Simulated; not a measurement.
# FeF5Rb2K, r2SCAN: a self-consistent calculation at fixed positions

Program: an electronic-structure code (development build), plane waves with its own PAW datasets. The cell is a crystal's, with a point defect. It was generated, and needn't be a real material.

## Input

Lengths are in Å, energies in eV and positions fractional. Keys for the starting density, mixing and convergence are left out.

```yaml
crystal:
  lattice:
    - [-0.263362, 4.439076, 4.401097]
    - [4.413452, -0.047707, 4.185442]
    - [4.429954, 4.239923, -0.064209]
  atoms:
    - { symbol: Fe, position: [0.984373, 0.003301, 0.015101] }
    - { symbol: F, position: [0.234584, 0.794262, 0.21797] }
    - { symbol: F, position: [0.205336, 0.777668, 0.790959] }
    - { symbol: F, position: [0.78396, 0.222012, 0.778942] }
    - { symbol: F, position: [0.236485, 0.210293, 0.771312] }
    - { symbol: F, position: [0.784441, 0.78673, 0.219409] }
    - { symbol: Rb, position: [0.232956, 0.229317, 0.247599] }
    - { symbol: Rb, position: [0.742308, 0.754697, 0.765539] }
    - { symbol: K, position: [0.518216, 0.495821, 0.490505] }
kpoints:
  mp_grid: { grid: [4, 4, 4], shift: [0.5, 0.0, 0.5] }
magnetization:
  spin_polarized: false
scf:
  occupations: { method: fermi_dirac }
  lower_state_search: "off"
hamiltonian:
  pseudopotentials: { kind: paw }
  xc: r2scan
total_charge: 2
basis:
  ecutwfc: 500
```

## Result

- Free energy: -16647.0686 eV per cell, -1849.6743 eV per atom (its zero depends on the PAW datasets)
- Energy extrapolated to zero smearing: -16646.9076 eV per cell
- Valence electrons: 76
- k-points at the start of the run: 32
- Spin: not polarised

Electrons near each atom are the smooth valence density's integral over a sphere (radii in Å: Fe 1.40, F 0.96, Rb 1.40, K 1.40). The spheres may overlap, only waves up to 11 Å⁻¹ are summed, and the values aren't ionic charges.

| Atom | Electrons |
|---|---|
| Fe 1 | 15.75 |
| F 2 | 6.61 |
| F 3 | 6.56 |
| F 4 | 6.63 |
| F 5 | 6.60 |
| F 6 | 6.66 |
| Rb 7 | 7.41 |
| Rb 8 | 7.41 |
| K 9 | 7.87 |

Long-wave Fourier components of the smooth valence density, as its integral over the cell times exp(-iG·r), in electrons:

| h k l | d, Å | Re | Im |
|---|---|---|---|
| 1 0 0 | 5.351 | 12.8 | -4.60 |
| 0 0 1 | 5.041 | 13.4 | 4.82 |
| 0 1 0 | 5.014 | 14.7 | 5.97 |
| 1 1 1 | 4.952 | 9.81 | 6.04 |
| 0 1 1 | 4.542 | 27.2 | 1.66 |
| 1 0 1 | 4.357 | 14.5 | -0.48 |
| 1 1 0 | 4.317 | 14.6 | -1.13 |
| 1 -1 0 | 3.232 | 21.6 | -2.50 |
| 1 0 -1 | 3.230 | 21.5 | -0.39 |
| 2 1 1 | 3.117 | 9.45 | 4.96 |
| 1 1 2 | 3.063 | 20.2 | 2.54 |
| 1 2 1 | 3.037 | 20.3 | 1.07 |
| 0 1 -1 | 3.018 | 9.88 | 2.69 |
| 1 -1 -1 | 2.817 | 5.99 | 7.22 |

This state isn't known to be the ground state.
